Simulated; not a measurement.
# Tl2Na6, a composed functional: a self-consistent calculation at fixed positions

Program: an electronic-structure code (development build), plane waves with its own PAW datasets. The cell is disordered. It was generated, and needn't be a real material.

## Input

Lengths are in Å, energies in eV and positions fractional. Keys for the starting density, mixing and convergence are left out.

```yaml
crystal:
  lattice:
    - [6.097198, 0.244189, -0.052837]
    - [-0.85509, 6.632784, -0.617614]
    - [0.343543, -0.540533, 5.946724]
  atoms:
    - { symbol: Tl, position: [0.218596, 0.762929, 0.154407] }
    - { symbol: Tl, position: [0.240164, 0.311825, 0.246294] }
    - { symbol: Na, position: [0.709387, 0.232405, 0.359398] }
    - { symbol: Na, position: [0.43068, 0.43406, 0.800309] }
    - { symbol: Na, position: [0.457883, 0.934064, 0.668743] }
    - { symbol: Na, position: [0.707649, 0.686567, 0.222321] }
    - { symbol: Na, position: [0.018137, 0.61805, 0.617713] }
    - { symbol: Na, position: [0.938149, 0.072672, 0.87147] }
kpoints:
  mp_grid: { grid: [3, 3, 3], shift: [0.0, 0.5, 0.5] }
magnetization:
  spin_polarized: false
scf:
  occupations: { method: cold, width: 0.0516 }
  lower_state_search: "off"
hamiltonian:
  pseudopotentials: { kind: paw }
  xc: { exchange: r2scan, correlation: pbe }
basis:
  ecutwfc: 500
```

## Result

- Free energy: -31844.5658 eV per cell, -3980.5707 eV per atom (its zero depends on the PAW datasets)
- Energy extrapolated to zero smearing: -31844.5654 eV per cell
- Valence electrons: 80
- k-points at the start of the run: 14
- Spin: not polarised

Electrons near each atom are the smooth valence density's integral over a sphere (radii in Å: Tl 1.40, Na 1.40). The spheres may overlap, only waves up to 11 Å⁻¹ are summed, and the values aren't ionic charges.

| Atom | Electrons |
|---|---|
| Tl 1 | 11.28 |
| Tl 2 | 11.28 |
| Na 3 | 8.27 |
| Na 4 | 8.29 |
| Na 5 | 8.24 |
| Na 6 | 8.26 |
| Na 7 | 8.28 |
| Na 8 | 8.24 |

Long-wave Fourier components of the smooth valence density, as its integral over the cell times exp(-iG·r), in electrons:

| h k l | d, Å | Re | Im |
|---|---|---|---|
| 0 1 0 | 6.575 | -4.32 | 2.14 |
| 1 0 0 | 6.077 | -0.95 | -9.60 |
| 0 0 1 | 5.872 | 0.87 | -8.11 |
| 0 1 -1 | 4.848 | 3.43 | -3.17 |
| 1 -1 0 | 4.652 | -1.57 | 1.98 |
| 1 1 0 | 4.295 | 3.19 | 8.20 |
| 1 0 1 | 4.286 | 1.58 | -7.64 |
| 1 0 -1 | 4.162 | 3.40 | -4.65 |
| 0 1 1 | 4.025 | 1.81 | 7.95 |
| 1 -1 1 | 3.953 | 12.6 | 3.31 |
| 1 1 -1 | 3.645 | 15.1 | -5.28 |
| 1 -1 -1 | 3.401 | 16.4 | 7.63 |
| 1 1 1 | 3.312 | 7.73 | 0.70 |
| 0 2 0 | 3.288 | -10.4 | -2.01 |

This state isn't known to be the ground state.
